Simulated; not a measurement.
# Ag4Se6Ge2, PBEsol with spin-orbit coupling: a self-consistent calculation at fixed positions

Program: an electronic-structure code (development build), plane waves with its own PAW datasets. The cell is a known structure type with other elements put in, at an estimated volume. It was generated, and needn't be a real material.

## Input

Lengths are in Å, energies in eV and positions fractional. Keys for the starting density, mixing and convergence are left out.

```yaml
crystal:
  lattice:
    - [6.099059, 3.661711, 0.0]
    - [6.099059, -3.661711, 0.0]
    - [0.0, 0.0, -6.563045]
  atoms:
    - { symbol: Ag, position: [0.998, 0.306, 0.027] }
    - { symbol: Ag, position: [0.002, 0.694, 0.527] }
    - { symbol: Ag, position: [0.694, 0.002, 0.027] }
    - { symbol: Ag, position: [0.306, 0.998, 0.527] }
    - { symbol: Se, position: [0.319, 0.681, 0.689] }
    - { symbol: Se, position: [0.681, 0.319, 0.189] }
    - { symbol: Se, position: [0.948, 0.336, 0.596] }
    - { symbol: Se, position: [0.052, 0.664, 0.096] }
    - { symbol: Se, position: [0.664, 0.052, 0.596] }
    - { symbol: Se, position: [0.336, 0.948, 0.096] }
    - { symbol: Ge, position: [0.405, 0.595, 0.048] }
    - { symbol: Ge, position: [0.595, 0.405, 0.548] }
kpoints:
  mp_grid: { grid: [3, 3, 3], shift: [0.0, 0.0, 0.0] }
magnetization:
  noncollinear: true
  spin_orbit: true
scf:
  occupations: { method: fermi_dirac }
hamiltonian:
  pseudopotentials: { kind: paw_fr }
  xc: pbesol
basis:
  ecutwfc: 420
```

## Result

- Free energy: -71150.8620 eV per cell, -5929.2385 eV per atom (its zero depends on the PAW datasets)
- Energy extrapolated to zero smearing: -71150.8500 eV per cell
- Valence electrons: 200
- k-points at the start of the run: 8
- Spin: spinor wavefunctions, with every site's spin moment under 0.01 μB

Electrons near each atom are the smooth valence density's integral over a sphere (radii in Å: Ag 1.40, Se 1.40, Ge 1.40). The spheres may overlap, only waves up to 11 Å⁻¹ are summed, and the values aren't ionic charges.

| Atom | Electrons |
|---|---|
| Ag 1 | 18.05 |
| Ag 2 | 18.05 |
| Ag 3 | 18.05 |
| Ag 4 | 18.05 |
| Se 5 | 15.32 |
| Se 6 | 15.32 |
| Se 7 | 15.05 |
| Se 8 | 15.05 |
| Se 9 | 15.05 |
| Se 10 | 15.05 |
| Ge 11 | 13.27 |
| Ge 12 | 13.27 |

Long-wave Fourier components of the smooth valence density, as its integral over the cell times exp(-iG·r), in electrons:

| h k l | d, Å | Re | Im |
|---|---|---|---|
| 0 1 0 | 6.279 | 2.23 | 0.00 |
| 1 0 0 | 6.279 | 2.23 | 0.00 |
| 1 1 0 | 6.099 | 18.6 | 0.00 |
| 0 1 1 | 4.537 | -5.63 | -0.17 |
| 0 1 -1 | 4.537 | 5.63 | -0.17 |
| 1 0 1 | 4.537 | 5.63 | 0.17 |
| 1 0 -1 | 4.537 | -5.63 | 0.17 |
| 1 -1 0 | 3.662 | -65.6 | 0.00 |
| 1 2 0 | 3.555 | -72.6 | 0.00 |
| 2 1 0 | 3.555 | -72.6 | 0.00 |
| 0 0 2 | 3.281 | 66.8 | -87.9 |
| 1 -1 1 | 3.198 | -18.8 | 35.7 |
| 1 -1 -1 | 3.198 | 18.8 | 35.7 |
| 0 2 0 | 3.139 | 6.42 | 0.00 |

This state isn't known to be the ground state.
